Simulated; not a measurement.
# WCu3, r2SCAN: a self-consistent calculation at fixed positions

Program: an electronic-structure code (development build), plane waves with its own PAW datasets. The cell is a known structure type with other elements put in, then strained and with its atoms displaced. It was generated, and needn't be a real material.

## Input

Lengths are in Å, energies in eV and positions fractional. Keys for the starting density, mixing and convergence are left out.

```yaml
crystal:
  lattice:
    - [3.697598, 0.027522, 0.070258]
    - [0.027522, 3.720825, -0.01554]
    - [0.070258, -0.01554, 3.691933]
  atoms:
    - { symbol: W, position: [0.010891, 0.995151, 0.035214] }
    - { symbol: Cu, position: [0.996444, 0.543393, 0.506621] }
    - { symbol: Cu, position: [0.455804, 0.057146, 0.506296] }
    - { symbol: Cu, position: [0.51829, 0.515456, 0.008272] }
kpoints:
  mp_grid: { grid: [5, 5, 5], shift: [0.0, 0.0, 0.5] }
magnetization:
  spin_polarized: false
scf:
  occupations: { method: fermi_dirac, width: 0.0333 }
  lower_state_search: "off"
hamiltonian:
  pseudopotentials: { kind: paw }
  xc: r2scan
basis:
  ecutwfc: 500
```

## Result

- Free energy: -30288.3521 eV per cell, -7572.0880 eV per atom (its zero depends on the PAW datasets)
- Energy extrapolated to zero smearing: -30288.3433 eV per cell
- Valence electrons: 71
- k-points at the start of the run: 63
- Spin: not polarised

Electrons near each atom are the smooth valence density's integral over a sphere (radii in Å: W 1.40, Cu 1.40). The spheres may overlap, only waves up to 11 Å⁻¹ are summed, and the values aren't ionic charges.

| Atom | Electrons |
|---|---|
| W 1 | 12.50 |
| Cu 2 | 19.08 |
| Cu 3 | 19.08 |
| Cu 4 | 19.05 |

Long-wave Fourier components of the smooth valence density, as its integral over the cell times exp(-iG·r), in electrons:

| h k l | d, Å | Re | Im |
|---|---|---|---|
| 0 1 0 | 3.720 | -7.19 | 0.53 |
| 1 0 0 | 3.695 | -6.16 | -2.80 |
| 0 0 1 | 3.690 | -7.06 | -1.52 |
| 1 0 1 | 2.662 | -7.95 | 4.02 |
| 1 1 0 | 2.642 | -7.35 | 1.37 |
| 0 1 -1 | 2.631 | -7.35 | 3.30 |
| 0 1 1 | 2.608 | -7.08 | 1.92 |
| 1 -1 0 | 2.602 | -4.28 | -12.9 |
| 1 0 -1 | 2.563 | -8.23 | 5.11 |
| 1 1 1 | 2.170 | 39.5 | -9.22 |
| 1 -1 1 | 2.160 | 37.8 | 7.54 |
| 1 1 -1 | 2.127 | 39.5 | -4.05 |
| 1 -1 -1 | 2.094 | 36.1 | 12.1 |
| 0 2 0 | 1.860 | 31.0 | -14.4 |

This state isn't known to be the ground state.
